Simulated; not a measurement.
# Mg2O2Al3Ni3, PBE: a self-consistent calculation at fixed positions

Program: an electronic-structure code (development build), plane waves with its own PAW datasets. The cell is a stack of two films. It was generated, and needn't be a real material.

## Input

Lengths are in Å, energies in eV and positions fractional. Keys for the starting density, mixing and convergence are left out.

```yaml
crystal:
  lattice:
    - [2.984477, 0.014865, -0.011998]
    - [-0.021022, -4.195124, 0.008229]
    - [-0.039228, -0.019026, 9.725917]
  atoms:
    - { symbol: Mg, position: [0.484865, 0.65634, 0.080332] }
    - { symbol: Mg, position: [0.979537, 0.123896, 0.263857] }
    - { symbol: O, position: [0.511643, 0.16936, 0.082064] }
    - { symbol: O, position: [0.025618, 0.677671, 0.270226] }
    - { symbol: Al, position: [0.960268, 0.607277, 0.481199] }
    - { symbol: Al, position: [0.984543, 0.097501, 0.681034] }
    - { symbol: Al, position: [0.965875, 0.580208, 0.858692] }
    - { symbol: Ni, position: [0.507958, 0.088963, 0.469955], spin: 2.0 }
    - { symbol: Ni, position: [0.510304, 0.627675, 0.667373], spin: -2.0 }
    - { symbol: Ni, position: [0.522158, 0.130776, 0.843048], spin: -2.0 }
kpoints:
  mp_grid: { grid: [6, 4, 2], shift: [0.5, 0.0, 0.0] }
magnetization:
  spin_polarized: true
scf:
  occupations: { method: cold, width: 0.031 }
hamiltonian:
  pseudopotentials: { kind: paw }
  xc: pbe
basis:
  ecutwfc: 420
```

## Result

- Free energy: -24117.3347 eV per cell, -2411.7335 eV per atom (its zero depends on the PAW datasets)
- Energy extrapolated to zero smearing: -24117.3345 eV per cell
- Valence electrons: 95
- k-points at the start of the run: 24
- Spin: collinear
- Total spin moment of the cell: about 0.0 μB

Electrons near each atom are the smooth valence density's integral over a sphere (radii in Å: Mg 1.40, O 0.95, Al 1.40, Ni 1.38). The spheres may overlap, only waves up to 11 Å⁻¹ are summed, and the values aren't ionic charges. The spin moments are the program's own, from other spheres that don't overlap.

| Atom | Electrons | Spin moment, μB |
|---|---|---|
| Mg 1 | 9.29 | 0.00 |
| Mg 2 | 9.56 | 0.00 |
| O 3 | 5.60 | 0.00 |
| O 4 | 5.66 | 0.00 |
| Al 5 | 2.51 | 0.00 |
| Al 6 | 2.89 | 0.00 |
| Al 7 | 2.51 | 0.00 |
| Ni 8 | 17.82 | -0.02 |
| Ni 9 | 18.13 | 0.00 |
| Ni 10 | 18.01 | -0.01 |

Long-wave Fourier components of the smooth valence density, as its integral over the cell times exp(-iG·r), in electrons:

| h k l | d, Å | Re | Im |
|---|---|---|---|
| 0 0 1 | 9.726 | -6.33 | 7.67 |
| 0 0 2 | 4.863 | -5.64 | -1.46 |
| 0 1 0 | 4.195 | 13.4 | -6.61 |
| 0 1 1 | 3.857 | -5.18 | -7.23 |
| 0 1 -1 | 3.846 | -2.23 | 3.27 |
| 0 0 3 | 3.242 | -8.14 | -5.99 |
| 0 1 2 | 3.182 | 29.1 | 16.9 |
| 0 1 -2 | 3.170 | -14.2 | -27.7 |
| 1 0 0 | 2.984 | -39.2 | 3.68 |
| 1 0 -1 | 2.859 | 3.43 | 24.6 |
| 1 0 1 | 2.847 | -1.12 | -25.5 |
| 0 1 3 | 2.570 | -24.2 | 24.1 |
| 0 1 -3 | 2.560 | -26.1 | 23.4 |
| 1 0 -2 | 2.553 | -14.7 | -6.85 |

This state isn't known to be the ground state.
